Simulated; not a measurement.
# O4Na2Mn2, r2SCAN: a self-consistent calculation at fixed positions

Program: an electronic-structure code (development build), plane waves with its own PAW datasets. The cell matches entry 1527537 of the Crystallography Open Database, at 0.979 times its volume per atom.

## Input

Lengths are in Å, energies in eV and positions fractional. Keys for the starting density, mixing and convergence are left out.

```yaml
crystal:
  lattice:
    - [2.83849084, 0.0, 0.0]
    - [0.0, 6.29253408, 0.0]
    - [0.0, 0.0, 4.75067459]
  atoms:
    - { symbol: O, position: [0.25, 0.172, 0.75] }
    - { symbol: O, position: [0.75, 0.828, 0.25] }
    - { symbol: Na, position: [0.25, 0.133, 0.25] }
    - { symbol: Na, position: [0.75, 0.867, 0.75] }
    - { symbol: O, position: [0.25, 0.582, 0.75] }
    - { symbol: O, position: [0.75, 0.418, 0.25] }
    - { symbol: Mn, position: [0.25, 0.6265, 0.25] }
    - { symbol: Mn, position: [0.75, 0.3735, 0.75] }
kpoints:
  mp_grid: { grid: [6, 3, 4], shift: [0.5, 0.5, 0.0] }
magnetization:
  spin_polarized: false
scf:
  occupations: { method: fermi_dirac }
  lower_state_search: "off"
hamiltonian:
  pseudopotentials: { kind: paw }
  xc: r2scan
total_charge: 2
basis:
  ecutwfc: 500
```

## Result

- Free energy: -13077.8475 eV per cell, -1634.7309 eV per atom (its zero depends on the PAW datasets)
- Energy extrapolated to zero smearing: -13077.6973 eV per cell
- Valence electrons: 70
- k-points at the start of the run: 18
- Spin: not polarised

Electrons near each atom are the smooth valence density's integral over a sphere (radii in Å: O 0.95, Na 1.40, Mn 1.40). The spheres may overlap, only waves up to 11 Å⁻¹ are summed, and the values aren't ionic charges.

| Atom | Electrons |
|---|---|
| O 1 | 5.55 |
| O 2 | 5.55 |
| Na 3 | 8.42 |
| Na 4 | 8.42 |
| O 5 | 5.58 |
| O 6 | 5.58 |
| Mn 7 | 14.86 |
| Mn 8 | 14.86 |

Long-wave Fourier components of the smooth valence density, as its integral over the cell times exp(-iG·r), in electrons:

| h k l | d, Å | Re | Im |
|---|---|---|---|
| 0 1 0 | 6.293 | -12.2 | 0.00 |
| 0 1 1 | 3.792 | 9.39 | 0.00 |
| 0 1 -1 | 3.792 | -9.39 | 0.00 |
| 0 2 0 | 3.146 | -2.21 | 0.00 |
| 0 2 1 | 2.623 | -17.6 | 0.00 |
| 0 2 -1 | 2.623 | 17.6 | 0.00 |
| 1 1 0 | 2.587 | 0.72 | 0.00 |
| 1 -1 0 | 2.587 | -0.72 | 0.00 |
| 1 0 1 | 2.437 | -14.8 | 0.00 |
| 1 0 -1 | 2.437 | 14.8 | 0.00 |
| 0 0 2 | 2.375 | -44.0 | 0.00 |
| 1 1 1 | 2.272 | 1.05 | 0.00 |
| 1 1 -1 | 2.272 | -1.05 | 0.00 |
| 1 -1 1 | 2.272 | 1.05 | 0.00 |

This state isn't known to be the ground state.
